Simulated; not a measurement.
# Sr3Zn3Sn3, a composed functional: a self-consistent calculation at fixed positions

Program: an electronic-structure code (development build), plane waves with its own PAW datasets. The cell is a known structure type with other elements put in, at an estimated volume. It was generated, and needn't be a real material.

## Input

Lengths are in Å, energies in eV and positions fractional. Keys for the starting density, mixing and convergence are left out.

```yaml
crystal:
  lattice:
    - [7.812126, 0.0, 0.0]
    - [-3.906063, 6.7655, 0.0]
    - [0.0, 0.0, 3.910991]
  atoms:
    - { symbol: Sr, position: [0.6, 0.0, 0.5] }
    - { symbol: Sr, position: [0.4, 0.4, 0.5] }
    - { symbol: Sr, position: [0.0, 0.6, 0.5] }
    - { symbol: Zn, position: [0.0, 0.0, 0.5] }
    - { symbol: Sn, position: [0.268, 0.0, 0.0] }
    - { symbol: Sn, position: [0.732, 0.732, 0.0] }
    - { symbol: Sn, position: [0.0, 0.268, 0.0] }
    - { symbol: Zn, position: [0.3333, 0.6667, 0.0] }
    - { symbol: Zn, position: [0.6667, 0.3333, 0.0] }
kpoints:
  mp_grid: { grid: [3, 3, 5], shift: [0.0, 0.0, 0.0] }
magnetization:
  spin_polarized: false
scf:
  occupations: { method: fermi_dirac }
  lower_state_search: "off"
hamiltonian:
  pseudopotentials: { kind: paw }
  xc:
    exchange: { pbe: { weight: 1.0, kappa: 0.695, mu: 0.2432 } }
    correlation: lyp
basis:
  ecutwfc: 420
```

## Result

- Free energy: -38760.6923 eV per cell, -4306.7436 eV per atom (its zero depends on the PAW datasets)
- Energy extrapolated to zero smearing: -38760.6020 eV per cell
- Valence electrons: 108
- k-points at the start of the run: 12
- Spin: not polarised

Electrons near each atom are the smooth valence density's integral over a sphere (radii in Å: Sr 1.40, Zn 1.40, Sn 1.40). The spheres may overlap, only waves up to 11 Å⁻¹ are summed, and the values aren't ionic charges.

| Atom | Electrons |
|---|---|
| Sr 1 | 8.19 |
| Sr 2 | 8.19 |
| Sr 3 | 8.19 |
| Zn 4 | 11.31 |
| Sn 5 | 12.35 |
| Sn 6 | 12.35 |
| Sn 7 | 12.35 |
| Zn 8 | 11.33 |
| Zn 9 | 11.33 |

Long-wave Fourier components of the smooth valence density, as the integral over the cell of the density times exp(-iG·r), in electrons:

| h k l | d, Å | Re | Im |
|---|---|---|---|
| 1 0 0 | 6.766 | 4.45 | 0.00 |
| 0 1 0 | 6.766 | 4.45 | 0.00 |
| 1 -1 0 | 6.766 | 4.44 | 0.00 |
| 0 0 1 | 3.911 | 21.2 | 0.00 |
| 1 1 0 | 3.906 | 9.00 | -9.20 |
| 1 -2 0 | 3.906 | 9.00 | -9.20 |
| 2 -1 0 | 3.906 | 9.00 | 9.20 |
| 0 1 1 | 3.386 | -7.74 | 0.00 |
| 0 1 -1 | 3.386 | -7.74 | 0.00 |
| 1 0 1 | 3.386 | -7.74 | 0.00 |
| 1 0 -1 | 3.386 | -7.74 | 0.00 |
| 1 -1 1 | 3.386 | -7.75 | 0.00 |
| 1 -1 -1 | 3.386 | -7.75 | 0.00 |
| 2 0 0 | 3.383 | -0.12 | 0.00 |

This state isn't known to be the ground state.
